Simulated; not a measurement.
# Cu2Sc2O4, PBEsol: a self-consistent calculation at fixed positions

Program: an electronic-structure code (development build), plane waves with its own PAW datasets. The cell matches entry 4000163 of the Crystallography Open Database, at 1.010 times its volume per atom.

## Input

Lengths are in Å, energies in eV and positions fractional. Keys for the starting density, mixing and convergence are left out.

```yaml
crystal:
  lattice:
    - [3.22998651, 0.0, 0.0]
    - [-1.61499326, 2.7972512, 0.0]
    - [0.0, 0.0, 11.44327757]
  atoms:
    - { symbol: Cu, position: [0.3333, 0.6667, 0.25], spin: 1, spin_axis: [0.16216, -0.97218, -0.16903] }
    - { symbol: Cu, position: [0.6666, 0.3333, 0.75], spin: 1, spin_axis: [0.36836, -0.86606, -0.33802] }
    - { symbol: Sc, position: [0.0, 0.0, 0.0] }
    - { symbol: Sc, position: [0.0, 0.0, 0.5] }
    - { symbol: O, position: [0.3333, 0.6667, 0.08955] }
    - { symbol: O, position: [0.6666, 0.3333, 0.58955] }
    - { symbol: O, position: [0.3333, 0.6667, 0.41045] }
    - { symbol: O, position: [0.6667, 0.3334, 0.91045] }
kpoints:
  mp_grid: { grid: [6, 6, 2], shift: [0.0, 0.0, 0.0] }
magnetization:
  noncollinear: true
  spin_orbit: false
scf:
  occupations: { method: fermi_dirac }
hamiltonian:
  pseudopotentials: { kind: paw }
  xc: pbesol
basis:
  ecutwfc: 420
```

## Result

- Free energy: -19652.6816 eV per cell, -2456.5852 eV per atom (its zero depends on the PAW datasets)
- Energy extrapolated to zero smearing: -19652.6816 eV per cell
- Valence electrons: 84
- k-points at the start of the run: 40
- Spin: spinor wavefunctions, with every site's spin moment under 0.01 μB

Electrons near each atom are the smooth valence density's integral over a sphere (radii in Å: Cu 1.40, Sc 1.40, O 0.95). The spheres may overlap, only waves up to 11 Å⁻¹ are summed, and the values aren't ionic charges.

| Atom | Electrons |
|---|---|
| Cu 1 | 18.98 |
| Cu 2 | 18.98 |
| Sc 3 | 9.94 |
| Sc 4 | 9.94 |
| O 5 | 5.74 |
| O 6 | 5.74 |
| O 7 | 5.74 |
| O 8 | 5.74 |

Long-wave Fourier components of the smooth valence density, as its integral over the cell times exp(-iG·r), in electrons:

| h k l | d, Å | Re | Im |
|---|---|---|---|
| 0 0 2 | 5.722 | -7.14 | 0.00 |
| 0 0 4 | 2.861 | 29.8 | 0.00 |
| 0 1 0 | 2.797 | -10.8 | 0.00 |
| 1 -1 0 | 2.797 | -10.8 | -0.01 |
| 1 0 0 | 2.797 | -10.8 | -0.01 |
| 0 1 1 | 2.717 | 31.7 | 0.00 |
| 0 1 -1 | 2.717 | -31.7 | 0.00 |
| 1 -1 1 | 2.717 | 31.7 | 0.01 |
| 1 -1 -1 | 2.717 | -31.7 | -0.01 |
| 1 0 1 | 2.717 | -31.7 | -0.01 |
| 1 0 -1 | 2.717 | 31.7 | 0.01 |
| 0 1 2 | 2.513 | 20.5 | 0.00 |
| 0 1 -2 | 2.513 | 20.5 | 0.00 |
| 1 -1 2 | 2.513 | 20.5 | 0.00 |

This state isn't known to be the ground state.
